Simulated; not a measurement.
# O8Mo2Cu2, PBE +U: a self-consistent calculation at fixed positions

Program: an electronic-structure code (development build), plane waves with its own PAW datasets. The cell matches entry 1535336 of the Crystallography Open Database, at 0.987 times its volume per atom.

## Input

Lengths are in Å, energies in eV and positions fractional. Keys for the starting density, mixing and convergence are left out.

```yaml
crystal:
  lattice:
    - [4.7165483, 0.0, 0.0]
    - [-0.21610128, 4.84655559, 0.0]
    - [-0.91500997, 0.06457547, 5.76637511]
  atoms:
    - { symbol: O, position: [0.7872, 0.5738, 0.3783] }
    - { symbol: O, position: [0.2128, 0.4262, 0.6217] }
    - { symbol: Mo, position: [0.03598, 0.25649, 0.32487] }
    - { symbol: Mo, position: [0.96402, 0.74351, 0.67513] }
    - { symbol: O, position: [0.2202, 0.953, 0.4055] }
    - { symbol: O, position: [0.7798, 0.047, 0.5945] }
    - { symbol: Cu, position: [0.48962, 0.24404, 0.84441] }
    - { symbol: Cu, position: [0.51038, 0.75596, 0.15559] }
    - { symbol: O, position: [0.2496, 0.4282, 0.1465] }
    - { symbol: O, position: [0.7504, 0.5718, 0.8535] }
    - { symbol: O, position: [0.7348, 0.1009, 0.1212] }
    - { symbol: O, position: [0.2652, 0.8991, 0.8788] }
kpoints:
  mp_grid: { grid: [4, 4, 3], shift: [0.0, 0.5, 0.5] }
magnetization:
  spin_polarized: true
scf:
  occupations: { method: fermi_dirac, width: 0.0142 }
hamiltonian:
  pseudopotentials: { kind: paw }
  xc: pbe
  hubbard:
    projectors: all-electron-ortho-atomic
    sites:
      - { species: Cu, l: d, u_eff: 1.97 }
      - { species: Mo, l: d, u_eff: 1.54 }
basis:
  ecutwfc: 420
```

## Result

- Free energy: -27694.9671 eV per cell, -2307.9139 eV per atom (its zero depends on the PAW datasets)
- Energy extrapolated to zero smearing: -27694.9671 eV per cell
- Valence electrons: 114
- k-points at the start of the run: 24 (the crystal's symmetry wasn't imposed)
- Spin: collinear
- Total spin moment of the cell: about 0.0 μB

Electrons near each atom are the smooth valence density's integral over a sphere (radii in Å: O 0.95, Mo 1.40, Cu 1.40). The spheres may overlap, only waves up to 11 Å⁻¹ are summed, and the values aren't ionic charges. The spin moments are the program's own, from other spheres that don't overlap.

| Atom | Electrons | Spin moment, μB |
|---|---|---|
| O 1 | 5.77 | 0.05 |
| O 2 | 5.77 | -0.05 |
| Mo 3 | 14.11 | 0.01 |
| Mo 4 | 14.11 | -0.01 |
| O 5 | 5.75 | 0.00 |
| O 6 | 5.75 | 0.00 |
| Cu 7 | 18.92 | -0.60 |
| Cu 8 | 18.92 | 0.60 |
| O 9 | 5.78 | 0.04 |
| O 10 | 5.78 | -0.04 |
| O 11 | 5.75 | 0.01 |
| O 12 | 5.75 | -0.01 |

Long-wave Fourier components of the smooth valence density, as the integral over the cell of the density times exp(-iG·r), in electrons:

| h k l | d, Å | Re | Im |
|---|---|---|---|
| 0 0 1 | 5.766 | 6.56 | 0.00 |
| 0 1 0 | 4.846 | 0.07 | 0.00 |
| 1 0 0 | 4.654 | -9.57 | 0.00 |
| 1 0 -1 | 3.934 | -28.0 | 0.00 |
| 0 1 1 | 3.731 | 7.02 | 0.00 |
| 0 1 -1 | 3.690 | -7.17 | 0.00 |
| 1 -1 0 | 3.430 | 2.95 | 0.00 |
| 1 0 1 | 3.373 | -29.4 | 0.00 |
| 1 1 0 | 3.288 | -8.38 | 0.00 |
| 1 -1 -1 | 3.121 | -41.4 | 0.00 |
| 1 1 -1 | 2.992 | 35.8 | 0.00 |
| 0 0 2 | 2.883 | -17.5 | 0.00 |
| 1 -1 1 | 2.800 | 32.0 | 0.00 |
| 1 1 1 | 2.738 | -30.5 | 0.00 |

This state isn't known to be the ground state.
